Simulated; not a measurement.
# S6P2Au2, r2SCAN: a self-consistent calculation at fixed positions

Program: an electronic-structure code (development build), plane waves with its own PAW datasets. The cell is a known structure type with other elements put in, then strained and with its atoms displaced. It was generated, and needn't be a real material.

## Input

Lengths are in Å, energies in eV and positions fractional. Keys for the starting density, mixing and convergence are left out.

```yaml
crystal:
  lattice:
    - [6.147937, -0.07573, -0.055179]
    - [-3.065685, 5.545207, 0.07332]
    - [-1.929346, -1.892399, 6.417949]
  atoms:
    - { symbol: S, position: [0.054184, 0.323925, 0.176801] }
    - { symbol: S, position: [0.91314, 0.645864, 0.805384] }
    - { symbol: S, position: [0.274111, 0.239608, 0.72024] }
    - { symbol: S, position: [0.705019, 0.7419, 0.263683] }
    - { symbol: S, position: [0.508392, 0.163694, 0.291632] }
    - { symbol: S, position: [0.49324, 0.849537, 0.724215] }
    - { symbol: P, position: [0.451731, 0.436356, 0.335289] }
    - { symbol: P, position: [0.543256, 0.550831, 0.673187] }
    - { symbol: Au, position: [0.892737, 0.262225, 0.651057] }
    - { symbol: Au, position: [0.123435, 0.744989, 0.339505] }
kpoints:
  mp_grid: { grid: [4, 4, 3], shift: [0.5, 0.0, 0.0] }
magnetization:
  spin_polarized: false
scf:
  occupations: { method: fermi_dirac, width: 0.0492 }
  lower_state_search: "off"
hamiltonian:
  pseudopotentials: { kind: paw }
  xc: r2scan
basis:
  ecutwfc: 500
```

## Result

- Free energy: -33280.1941 eV per cell, -3328.0194 eV per atom (its zero depends on the PAW datasets)
- Energy extrapolated to zero smearing: -33280.1724 eV per cell
- Valence electrons: 84
- k-points at the start of the run: 24
- Spin: not polarised

Electrons near each atom are the smooth valence density's integral over a sphere (radii in Å: S 1.32, P 1.39, Au 1.40). The spheres may overlap, only waves up to 11 Å⁻¹ are summed, and the values aren't ionic charges.

| Atom | Electrons |
|---|---|
| S 1 | 5.32 |
| S 2 | 5.53 |
| S 3 | 5.54 |
| S 4 | 5.43 |
| S 5 | 5.50 |
| S 6 | 5.30 |
| P 7 | 5.66 |
| P 8 | 5.71 |
| Au 9 | 17.78 |
| Au 10 | 17.69 |

Long-wave Fourier components of the smooth valence density, as its integral over the cell times exp(-iG·r), in electrons:

| h k l | d, Å | Re | Im |
|---|---|---|---|
| 0 0 1 | 6.416 | -22.1 | -0.21 |
| 1 -1 0 | 5.349 | -13.1 | 0.34 |
| 0 1 0 | 5.289 | -7.99 | -0.87 |
| 1 0 0 | 4.945 | 14.4 | -0.55 |
| 1 0 -1 | 4.921 | 8.47 | 0.10 |
| 0 1 -1 | 4.789 | -17.4 | 1.78 |
| 1 -1 -1 | 4.394 | 23.5 | -0.57 |
| 1 -1 1 | 3.872 | -6.28 | 0.64 |
| 0 1 1 | 3.616 | 17.5 | 0.45 |
| 1 0 1 | 3.350 | -16.6 | 1.08 |
| 1 0 -2 | 3.328 | -15.1 | 2.96 |
| 0 0 2 | 3.208 | -25.7 | -0.91 |
| 0 1 -2 | 3.162 | 25.9 | -2.27 |
| 1 -2 0 | 3.154 | -20.9 | 0.82 |

This state isn't known to be the ground state.
